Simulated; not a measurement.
# PrPd3, a composed functional: a self-consistent calculation at fixed positions

Program: an electronic-structure code (development build), plane waves with its own PAW datasets. The cell matches entry 1537925 of the Crystallography Open Database, at 0.981 times its volume per atom.

## Input

Lengths are in Å, energies in eV and positions fractional. Keys for the starting density, mixing and convergence are left out.

```yaml
crystal:
  lattice:
    - [4.10831284, 0.0, 0.0]
    - [0.0, 4.10831284, 0.0]
    - [0.0, 0.0, 4.10831284]
  atoms:
    - { symbol: Pr, position: [0.0, 0.0, 0.0] }
    - { symbol: Pd, position: [0.0, 0.5, 0.5] }
    - { symbol: Pd, position: [0.5, 0.0, 0.5] }
    - { symbol: Pd, position: [0.5, 0.5, 0.0] }
kpoints:
  mp_grid: { grid: [5, 5, 5], shift: [0.0, 0.0, 0.0] }
magnetization:
  spin_polarized: false
scf:
  occupations: { method: fermi_dirac }
  lower_state_search: "off"
hamiltonian:
  pseudopotentials: { kind: paw }
  xc: { exchange: { b88: 0.69, pbe: 0.31 }, correlation: lyp }
basis:
  ecutwfc: 420
```

## Result

- Free energy: -27895.0000 eV per cell, -6973.7500 eV per atom (its zero depends on the PAW datasets)
- Energy extrapolated to zero smearing: -27894.7879 eV per cell
- Valence electrons: 67
- k-points at the start of the run: 10
- Spin: not polarised

Electrons near each atom are the smooth valence density's integral over a sphere (radii in Å: Pr 1.40, Pd 1.40). The spheres may overlap, only waves up to 11 Å⁻¹ are summed, and the values aren't ionic charges.

| Atom | Electrons |
|---|---|
| Pr 1 | 10.65 |
| Pd 2 | 17.39 |
| Pd 3 | 17.39 |
| Pd 4 | 17.39 |

Long-wave Fourier components of the smooth valence density, as its integral over the cell times exp(-iG·r), in electrons:

| h k l | d, Å | Re | Im |
|---|---|---|---|
| 0 0 1 | 4.108 | -6.16 | 0.00 |
| 0 1 0 | 4.108 | -6.16 | 0.00 |
| 1 0 0 | 4.108 | -6.16 | 0.00 |
| 0 1 1 | 2.905 | -6.03 | 0.00 |
| 0 1 -1 | 2.905 | -6.03 | 0.00 |
| 1 0 1 | 2.905 | -6.03 | 0.00 |
| 1 0 -1 | 2.905 | -6.03 | 0.00 |
| 1 1 0 | 2.905 | -6.03 | 0.00 |
| 1 -1 0 | 2.905 | -6.03 | 0.00 |
| 1 1 1 | 2.372 | 31.5 | 0.00 |
| 1 1 -1 | 2.372 | 31.5 | 0.00 |
| 1 -1 1 | 2.372 | 31.5 | 0.00 |
| 1 -1 -1 | 2.372 | 31.5 | 0.00 |
| 0 0 2 | 2.054 | 25.7 | 0.00 |

This state isn't known to be the ground state.
